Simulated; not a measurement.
# Li2Be2B2O6, a composed functional: a self-consistent calculation at fixed positions

Program: an electronic-structure code (development build), plane waves with its own PAW datasets. The cell is strained, with displaced atoms. It was generated, and needn't be a real material.

## Input

Lengths are in Å, energies in eV and positions fractional. Keys for the starting density, mixing and convergence are left out.

```yaml
crystal:
  lattice:
    - [4.723395, 0.052974, -0.004944]
    - [2.365132, 4.167786, 0.019592]
    - [1.870003, 1.557087, 5.519906]
  atoms:
    - { symbol: Li, position: [0.752176, 0.11774, 0.158031] }
    - { symbol: Li, position: [0.259484, 0.873775, 0.836531] }
    - { symbol: Be, position: [0.351472, 0.740682, 0.339822] }
    - { symbol: Be, position: [0.627363, 0.299753, 0.656593] }
    - { symbol: B, position: [0.077445, 0.405223, 0.272276] }
    - { symbol: B, position: [0.93707, 0.594876, 0.734115] }
    - { symbol: O, position: [0.124164, 0.703128, 0.205043] }
    - { symbol: O, position: [0.866001, 0.306562, 0.804822] }
    - { symbol: O, position: [0.325547, 0.095232, 0.26298] }
    - { symbol: O, position: [0.659635, 0.890181, 0.739854] }
    - { symbol: O, position: [0.247866, 0.588858, 0.656044] }
    - { symbol: O, position: [0.74807, 0.427802, 0.327514] }
kpoints:
  mp_grid: { grid: [5, 5, 3], shift: [0.5, 0.5, 0.5] }
magnetization:
  spin_polarized: false
scf:
  occupations: { method: fermi_dirac, width: 0.0552 }
  lower_state_search: "off"
hamiltonian:
  pseudopotentials: { kind: paw }
  xc: { exchange: { rpw86: 0.54, slater: 0.46 }, correlation: pbe }
basis:
  ecutwfc: 420
```

## Result

- Free energy: -4274.1725 eV per cell, -356.1810 eV per atom (its zero depends on the PAW datasets)
- Energy extrapolated to zero smearing: -4274.1725 eV per cell
- Valence electrons: 52
- k-points at the start of the run: 38
- Spin: not polarised

Electrons near each atom are the smooth valence density's integral over a sphere (radii in Å: Li 1.40, Be 1.31, B 1.15, O 0.95). The spheres may overlap, only waves up to 11 Å⁻¹ are summed, and the values aren't ionic charges.

| Atom | Electrons |
|---|---|
| Li 1 | 3.65 |
| Li 2 | 3.68 |
| Be 3 | 4.27 |
| Be 4 | 3.59 |
| B 5 | 4.88 |
| B 6 | 5.02 |
| O 7 | 5.87 |
| O 8 | 5.85 |
| O 9 | 5.94 |
| O 10 | 5.88 |
| O 11 | 5.95 |
| O 12 | 5.86 |

Long-wave Fourier components of the smooth valence density, as its integral over the cell times exp(-iG·r), in electrons:

| h k l | d, Å | Re | Im |
|---|---|---|---|
| 0 0 1 | 5.514 | -2.36 | -0.38 |
| 1 0 0 | 4.036 | 3.71 | -0.18 |
| 0 1 0 | 3.984 | -3.84 | 1.10 |
| 1 1 1 | 3.938 | -0.80 | -0.64 |
| 1 1 0 | 3.780 | 1.51 | -1.07 |
| 0 1 1 | 3.752 | 0.94 | -0.91 |
| 1 0 1 | 3.518 | -3.02 | 0.25 |
| 1 0 -1 | 3.046 | 7.10 | 1.49 |
| 0 1 -1 | 2.877 | 7.87 | -0.38 |
| 1 1 2 | 2.831 | 17.9 | 0.73 |
| 0 0 2 | 2.757 | -23.3 | 0.18 |
| 1 1 -1 | 2.661 | 1.69 | -0.18 |
| 0 1 2 | 2.627 | 5.66 | -0.63 |
| 1 0 2 | 2.455 | -7.31 | -0.26 |

This state isn't known to be the ground state.
